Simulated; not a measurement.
# O5NSH3, a composed functional: a self-consistent calculation at fixed positions

Program: an electronic-structure code (development build), plane waves with its own PAW datasets. The system is an isolated atom, molecule or cluster in a periodic box.

## Input

Lengths are in Å, energies in eV and positions fractional. Keys for the starting density, mixing and convergence are left out.

```yaml
crystal:
  lattice:
    - [14.6642, 0.0, 0.0]
    - [0.0, 11.578212, 0.0]
    - [0.0, 0.0, 11.415038]
  atoms:
    - { symbol: O, position: [0.625978303, 0.406096896, 0.53446319] }
    - { symbol: "N", position: [0.593492607, 0.491973292, 0.58473995] }
    - { symbol: O, position: [0.501864301, 0.5172613, 0.602917905] }
    - { symbol: O, position: [0.459911044, 0.512246787, 0.50489043] }
    - { symbol: S, position: [0.372495144, 0.580706966, 0.496426385] }
    - { symbol: O, position: [0.633526015, 0.601319038, 0.543417323] }
    - { symbol: O, position: [0.624967331, 0.606473678, 0.426044366] }
    - { symbol: H, position: [0.682268235, 0.391485947, 0.548802535] }
    - { symbol: H, position: [0.309100202, 0.490449428, 0.486676703] }
    - { symbol: H, position: [0.690899798, 0.608514053, 0.397082095] }
kpoints:
  mp_grid: { grid: [1, 1, 1], shift: [0.0, 0.0, 0.0] }
magnetization:
  spin_polarized: false
scf:
  occupations: { method: fermi_dirac }
  lower_state_search: "off"
hamiltonian:
  pseudopotentials: { kind: paw }
  xc:
    exchange: { pbe: { weight: 1.0, kappa: 0.97, mu: 0.1238 } }
    correlation: pbesol
basis:
  ecutwfc: 420
```

## Result

- Free energy: -4101.2988 eV per cell, -410.1299 eV per atom (its zero depends on the PAW datasets)
- Energy extrapolated to zero smearing: -4101.2988 eV per cell
- Valence electrons: 44
- k-points at the start of the run: 1
- Spin: not polarised

Electrons near each atom are the smooth valence density's integral over a sphere (radii in Å: O 0.95, N 1.02, S 1.32, H 0.66). The spheres may overlap, only waves up to 11 Å⁻¹ are summed, and the values aren't ionic charges.

| Atom | Electrons |
|---|---|
| O 1 | 6.32 |
| N 2 | 6.01 |
| O 3 | 6.13 |
| O 4 | 6.27 |
| S 5 | 6.39 |
| O 6 | 5.91 |
| O 7 | 5.95 |
| H 8 | 1.37 |
| H 9 | 0.72 |
| H 10 | 0.93 |

Long-wave Fourier components of the smooth valence density, as its integral over the cell times exp(-iG·r), in electrons:

| h k l | d, Å | Re | Im |
|---|---|---|---|
| 1 0 0 | 14.664 | -33.3 | 10.7 |
| 0 1 0 | 11.578 | -38.0 | 7.54 |
| 0 0 1 | 11.415 | -39.4 | 5.93 |
| 1 1 0 | 9.087 | 28.5 | -13.6 |
| 1 -1 0 | 9.087 | 30.0 | -2.98 |
| 1 0 1 | 9.008 | 28.3 | -14.8 |
| 1 0 -1 | 9.008 | 31.2 | -3.80 |
| 0 1 1 | 8.129 | 35.6 | -12.5 |
| 0 1 -1 | 8.129 | 32.5 | -0.75 |
| 2 0 0 | 7.332 | 9.96 | -14.2 |
| 1 1 1 | 7.109 | -25.0 | 18.5 |
| 1 1 -1 | 7.109 | -26.1 | 5.06 |
| 1 -1 1 | 7.109 | -24.1 | 6.59 |
| 1 -1 -1 | 7.109 | -28.9 | -1.63 |

This state isn't known to be the ground state.
